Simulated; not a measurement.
# Ru2As4, PBE: a self-consistent calculation at fixed positions

Program: an electronic-structure code (development build), plane waves with its own PAW datasets. The cell is strained, with displaced atoms. It was generated, and needn't be a real material.

## Input

Lengths are in Å, energies in eV and positions fractional. Keys for the starting density, mixing and convergence are left out.

```yaml
crystal:
  lattice:
    - [5.475681, 0.007504, -0.001498]
    - [0.008549, 6.245265, 0.008446]
    - [-0.000819, 0.004055, 2.990242]
  atoms:
    - { symbol: Ru, position: [0.960927, 0.015421, 0.111479] }
    - { symbol: Ru, position: [0.454501, 0.462399, 0.457132] }
    - { symbol: As, position: [0.179043, 0.336843, 0.934678] }
    - { symbol: As, position: [0.823928, 0.669515, 0.058029] }
    - { symbol: As, position: [0.628508, 0.163711, 0.556559] }
    - { symbol: As, position: [0.368499, 0.855822, 0.575523] }
kpoints:
  mp_grid: { grid: [4, 3, 6], shift: [0.5, 0.0, 0.0] }
magnetization:
  spin_polarized: false
scf:
  occupations: { method: fermi_dirac }
  lower_state_search: "off"
hamiltonian:
  pseudopotentials: { kind: paw }
  xc: pbe
basis:
  ecutwfc: 420
```

## Result

- Free energy: -31180.9960 eV per cell, -5196.8327 eV per atom (its zero depends on the PAW datasets)
- Energy extrapolated to zero smearing: -31180.9617 eV per cell
- Valence electrons: 92
- k-points at the start of the run: 36
- Spin: not polarised

Electrons near each atom are the smooth valence density's integral over a sphere (radii in Å: Ru 1.40, As 1.40). The spheres may overlap, only waves up to 11 Å⁻¹ are summed, and the values aren't ionic charges.

| Atom | Electrons |
|---|---|
| Ru 1 | 15.35 |
| Ru 2 | 15.86 |
| As 3 | 14.59 |
| As 4 | 14.08 |
| As 5 | 14.71 |
| As 6 | 14.06 |

Long-wave Fourier components of the smooth valence density, as its integral over the cell times exp(-iG·r), in electrons:

| h k l | d, Å | Re | Im |
|---|---|---|---|
| 0 1 0 | 6.245 | 2.06 | -5.35 |
| 1 0 0 | 5.476 | -6.19 | -0.81 |
| 1 1 0 | 4.123 | 3.84 | 8.33 |
| 1 -1 0 | 4.112 | 13.3 | 3.15 |
| 0 2 0 | 3.123 | 1.30 | 4.07 |
| 0 0 1 | 2.990 | -1.73 | -0.36 |
| 2 0 0 | 2.738 | 2.44 | 9.19 |
| 1 2 0 | 2.716 | 30.0 | -8.09 |
| 1 -2 0 | 2.709 | -27.3 | 3.79 |
| 0 1 1 | 2.700 | 0.94 | 3.27 |
| 0 1 -1 | 2.694 | -7.83 | 2.02 |
| 1 0 -1 | 2.625 | 25.3 | 11.8 |
| 1 0 1 | 2.624 | 40.7 | -4.25 |
| 2 1 0 | 2.510 | -19.8 | -1.85 |

This state isn't known to be the ground state.
